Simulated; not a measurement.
# Cs3F6Tb, r2SCAN: a self-consistent calculation at fixed positions

Program: an electronic-structure code (development build), plane waves with its own PAW datasets. The cell is disordered. It was generated, and needn't be a real material.

## Input

Lengths are in Å, energies in eV and positions fractional. Keys for the starting density, mixing and convergence are left out.

```yaml
crystal:
  lattice:
    - [5.923697, 0.311923, -0.648263]
    - [-0.132254, 6.768923, 1.626453]
    - [0.613185, 0.797813, 6.106716]
  atoms:
    - { symbol: Cs, position: [0.656976, 0.157572, 0.85416] }
    - { symbol: Cs, position: [0.150223, 0.752905, 0.021769] }
    - { symbol: Cs, position: [0.550545, 0.806931, 0.501152] }
    - { symbol: F, position: [0.281322, 0.215076, 0.556752] }
    - { symbol: F, position: [0.939079, 0.990266, 0.253618] }
    - { symbol: F, position: [0.935019, 0.454455, 0.541137] }
    - { symbol: F, position: [0.017259, 0.711433, 0.573924] }
    - { symbol: F, position: [0.867962, 0.534577, 0.798536] }
    - { symbol: F, position: [0.110595, 0.968248, 0.540389] }
    - { symbol: Tb, position: [0.660723, 0.436303, 0.236812] }
kpoints:
  mp_grid: { grid: [3, 3, 3], shift: [0.5, 0.0, 0.5] }
magnetization:
  spin_polarized: false
scf:
  occupations: { method: fermi_dirac }
  lower_state_search: standard
hamiltonian:
  pseudopotentials: { kind: paw }
  xc: r2scan
basis:
  ecutwfc: 500
```

## Result

- Free energy: -31864.0863 eV per cell, -3186.4086 eV per atom (its zero depends on the PAW datasets)
- Energy extrapolated to zero smearing: -31863.8977 eV per cell
- Valence electrons: 88
- k-points at the start of the run: 14
- Spin: not polarised

Electrons near each atom are the smooth valence density's integral over a sphere (radii in Å: Cs 1.40, F 0.96, Tb 1.40). The spheres may overlap, only waves up to 11 Å⁻¹ are summed, and the values aren't ionic charges.

| Atom | Electrons |
|---|---|
| Cs 1 | 6.71 |
| Cs 2 | 6.69 |
| Cs 3 | 6.70 |
| F 4 | 6.62 |
| F 5 | 6.69 |
| F 6 | 6.67 |
| F 7 | 6.60 |
| F 8 | 6.70 |
| F 9 | 6.58 |
| Tb 10 | 16.70 |

Long-wave Fourier components of the smooth valence density, as its integral over the cell times exp(-iG·r), in electrons:

| h k l | d, Å | Re | Im |
|---|---|---|---|
| 0 1 0 | 6.512 | -8.64 | 2.24 |
| 1 0 0 | 5.967 | 13.2 | 14.3 |
| 0 0 1 | 5.788 | -18.3 | -3.26 |
| 0 1 1 | 5.372 | -5.82 | 2.00 |
| 1 1 0 | 4.417 | 8.88 | -6.69 |
| 1 -1 0 | 4.382 | -2.85 | -29.8 |
| 1 0 -1 | 4.165 | -17.2 | -0.54 |
| 1 0 1 | 4.145 | 0.79 | 15.4 |
| 1 1 1 | 3.997 | 7.43 | -14.9 |
| 1 -1 -1 | 3.989 | -6.52 | 16.6 |
| 0 1 -1 | 3.721 | 0.02 | -3.10 |
| 0 2 1 | 3.398 | 15.7 | -17.0 |
| 0 2 0 | 3.256 | 11.9 | 6.60 |
| 1 1 -1 | 3.168 | 14.7 | 27.0 |

This state isn't known to be the ground state.
